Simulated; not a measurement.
# K2Se4Nb2, revPBE: a self-consistent calculation at fixed positions

Program: an electronic-structure code (development build), plane waves with its own PAW datasets. The cell is strained, with displaced atoms. It was generated, and needn't be a real material.

## Input

Lengths are in Å, energies in eV and positions fractional. Keys for the starting density, mixing and convergence are left out.

```yaml
crystal:
  lattice:
    - [3.461056, 0.045324, 0.044131]
    - [-1.691276, 2.994673, -0.086253]
    - [0.21609, -0.362918, 16.677401]
  atoms:
    - { symbol: K, position: [0.077454, 0.075656, 0.005635] }
    - { symbol: K, position: [0.988305, 0.031404, 0.506169] }
    - { symbol: Se, position: [0.449796, 0.735305, 0.149764] }
    - { symbol: Se, position: [0.629329, 0.349, 0.658707] }
    - { symbol: Se, position: [0.293592, 0.662841, 0.34649] }
    - { symbol: Se, position: [0.715765, 0.367143, 0.844104] }
    - { symbol: Nb, position: [0.003405, 0.878576, 0.259405] }
    - { symbol: Nb, position: [0.073019, 0.078657, 0.748929] }
kpoints:
  mp_grid: { grid: [6, 6, 1], shift: [0.5, 0.0, 0.0] }
magnetization:
  spin_polarized: false
scf:
  occupations: { method: fermi_dirac, width: 0.0357 }
  lower_state_search: "off"
hamiltonian:
  pseudopotentials: { kind: paw }
  xc: revpbe
total_charge: 1
basis:
  ecutwfc: 420
```

## Result

- Free energy: -34104.8198 eV per cell, -4263.1025 eV per atom (its zero depends on the PAW datasets)
- Energy extrapolated to zero smearing: -34104.8100 eV per cell
- Valence electrons: 107
- k-points at the start of the run: 18
- Spin: not polarised

Electrons near each atom are the smooth valence density's integral over a sphere (radii in Å: K 1.40, Se 1.40, Nb 1.40). The spheres may overlap, only waves up to 11 Å⁻¹ are summed, and the values aren't ionic charges.

| Atom | Electrons |
|---|---|
| K 1 | 7.88 |
| K 2 | 7.87 |
| Se 3 | 15.11 |
| Se 4 | 15.39 |
| Se 5 | 15.52 |
| Se 6 | 15.24 |
| Nb 7 | 11.63 |
| Nb 8 | 11.60 |

Long-wave Fourier components of the smooth valence density, as its integral over the cell times exp(-iG·r), in electrons:

| h k l | d, Å | Re | Im |
|---|---|---|---|
| 0 0 1 | 16.662 | -0.28 | 0.70 |
| 0 0 2 | 8.331 | -29.3 | -0.01 |
| 0 0 3 | 5.554 | 2.45 | -3.03 |
| 0 0 4 | 4.165 | -8.03 | -4.07 |
| 0 0 5 | 3.332 | -4.82 | 0.97 |
| 1 0 0 | 3.036 | -0.68 | -0.50 |
| 0 1 0 | 3.014 | 0.00 | 1.39 |
| 0 1 -1 | 2.989 | -37.2 | 4.62 |
| 1 0 1 | 2.987 | -26.7 | 4.84 |
| 1 0 -1 | 2.986 | 21.4 | 1.02 |
| 1 -1 0 | 2.966 | 3.14 | -4.20 |
| 0 1 1 | 2.944 | 39.2 | -4.96 |
| 1 -1 1 | 2.943 | 26.4 | 4.52 |
| 1 -1 -1 | 2.898 | -25.7 | -1.56 |

This state isn't known to be the ground state.
